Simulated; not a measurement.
# Te2O4Br2Sr2, a composed functional: a self-consistent calculation at fixed positions

Program: an electronic-structure code (development build), plane waves with its own PAW datasets. The cell is a known structure type with other elements put in, at an estimated volume. It was generated, and needn't be a real material.

## Input

Lengths are in Å, energies in eV and positions fractional. Keys for the starting density, mixing and convergence are left out.

```yaml
crystal:
  lattice:
    - [5.725656, 0.0, 0.0]
    - [2.862828, -6.365667, 0.0]
    - [0.0, 0.0, -5.60494]
  atoms:
    - { symbol: Te, position: [0.0796, 0.8408, 0.75] }
    - { symbol: Te, position: [0.9204, 0.1592, 0.25] }
    - { symbol: O, position: [0.247, 0.0, 0.0] }
    - { symbol: O, position: [0.753, 0.0, 0.5] }
    - { symbol: O, position: [0.753, 0.0, 0.0] }
    - { symbol: O, position: [0.247, 0.0, 0.5] }
    - { symbol: Br, position: [0.7456, 0.5088, 0.75] }
    - { symbol: Br, position: [0.2544, 0.4912, 0.25] }
    - { symbol: Sr, position: [0.3943, 0.2114, 0.75] }
    - { symbol: Sr, position: [0.6057, 0.7886, 0.25] }
kpoints:
  mp_grid: { grid: [4, 3, 3], shift: [0.0, 0.5, 0.0] }
magnetization:
  spin_polarized: false
scf:
  occupations: { method: cold, width: 0.1372 }
  lower_state_search: "off"
hamiltonian:
  pseudopotentials: { kind: paw }
  xc: { exchange: r2scan, correlation: pbe }
basis:
  ecutwfc: 500
```

## Result

- Free energy: -28962.4256 eV per cell, -2896.2426 eV per atom (its zero depends on the PAW datasets)
- Energy extrapolated to zero smearing: -28962.4179 eV per cell
- Valence electrons: 90
- k-points at the start of the run: 14
- Spin: not polarised

Electrons near each atom are the smooth valence density's integral over a sphere (radii in Å: Te 1.40, O 0.95, Br 1.40, Sr 1.40). The spheres may overlap, only waves up to 11 Å⁻¹ are summed, and the values aren't ionic charges.

| Atom | Electrons |
|---|---|
| Te 1 | 13.85 |
| Te 2 | 13.85 |
| O 3 | 5.66 |
| O 4 | 5.66 |
| O 5 | 5.66 |
| O 6 | 5.66 |
| Br 7 | 6.13 |
| Br 8 | 6.13 |
| Sr 9 | 8.10 |
| Sr 10 | 8.10 |

Long-wave Fourier components of the smooth valence density, as its integral over the cell times exp(-iG·r), in electrons:

| h k l | d, Å | Re | Im |
|---|---|---|---|
| 0 1 0 | 6.366 | 29.8 | 0.00 |
| 1 0 0 | 5.222 | 11.0 | 0.00 |
| 1 1 0 | 5.222 | 11.0 | 0.00 |
| 0 1 1 | 4.207 | -7.70 | 0.00 |
| 0 1 -1 | 4.207 | 7.70 | 0.00 |
| 1 0 1 | 3.821 | 9.61 | 0.00 |
| 1 0 -1 | 3.821 | -9.61 | 0.00 |
| 1 1 1 | 3.821 | -9.61 | 0.00 |
| 1 1 -1 | 3.821 | 9.61 | 0.00 |
| 1 2 0 | 3.409 | 6.57 | 0.00 |
| 1 -1 0 | 3.409 | 6.57 | 0.00 |
| 0 2 0 | 3.183 | 8.20 | 0.00 |
| 1 2 1 | 2.913 | -31.6 | 0.00 |
| 1 2 -1 | 2.913 | 31.6 | 0.00 |

This state isn't known to be the ground state.
